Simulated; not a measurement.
# Si2Ru2Dy, r2SCAN: a self-consistent calculation at fixed positions

Program: an electronic-structure code (development build), plane waves with its own PAW datasets. The cell is a known structure type with other elements put in, at an estimated volume. It was generated, and needn't be a real material.

## Input

Lengths are in Å, energies in eV and positions fractional. Keys for the starting density, mixing and convergence are left out.

```yaml
crystal:
  lattice:
    - [0.0, 4.255003, 0.0]
    - [4.255003, 0.0, 0.0]
    - [2.127501, 2.127501, -4.909816]
  atoms:
    - { symbol: Si, position: [0.378, 0.378, 0.244] }
    - { symbol: Si, position: [0.622, 0.622, 0.756] }
    - { symbol: Ru, position: [0.75, 0.25, 0.5] }
    - { symbol: Ru, position: [0.25, 0.75, 0.5] }
    - { symbol: Dy, position: [0.0, 0.0, 0.0] }
kpoints:
  mp_grid: { grid: [5, 5, 4], shift: [0.5, 0.5, 0.0] }
magnetization:
  spin_polarized: false
scf:
  occupations: { method: fermi_dirac, width: 0.0858 }
  lower_state_search: standard
hamiltonian:
  pseudopotentials: { kind: paw }
  xc: r2scan
basis:
  ecutwfc: 500
```

## Result

- Free energy: -23677.0944 eV per cell, -4735.4189 eV per atom (its zero depends on the PAW datasets)
- Energy extrapolated to zero smearing: -23676.9401 eV per cell
- Valence electrons: 60
- k-points at the start of the run: 33
- Spin: not polarised

Electrons near each atom are the smooth valence density's integral over a sphere (radii in Å: Si 1.40, Ru 1.40, Dy 1.40). The spheres may overlap, only waves up to 11 Å⁻¹ are summed, and the values aren't ionic charges.

| Atom | Electrons |
|---|---|
| Si 1 | 3.74 |
| Si 2 | 3.74 |
| Ru 3 | 15.26 |
| Ru 4 | 15.26 |
| Dy 5 | 17.75 |

Long-wave Fourier components of the smooth valence density, as its integral over the cell times exp(-iG·r), in electrons:

| h k l | d, Å | Re | Im |
|---|---|---|---|
| 0 0 1 | 4.910 | -9.88 | 0.00 |
| 0 1 0 | 3.904 | 12.0 | 0.00 |
| 0 1 1 | 3.904 | 12.0 | 0.00 |
| 1 0 0 | 3.904 | 12.0 | 0.00 |
| 1 0 1 | 3.904 | 12.0 | 0.00 |
| 1 1 1 | 3.009 | -4.61 | 0.00 |
| 1 -1 0 | 3.009 | -4.61 | 0.00 |
| 0 1 2 | 2.594 | 12.1 | 0.00 |
| 0 1 -1 | 2.594 | 12.1 | 0.00 |
| 1 0 -1 | 2.594 | 12.1 | 0.00 |
| 1 0 2 | 2.594 | 12.1 | 0.00 |
| 1 1 0 | 2.565 | 27.6 | 0.00 |
| 1 1 2 | 2.565 | 27.6 | 0.00 |
| 1 -1 -1 | 2.565 | 27.6 | 0.00 |

This state isn't known to be the ground state.
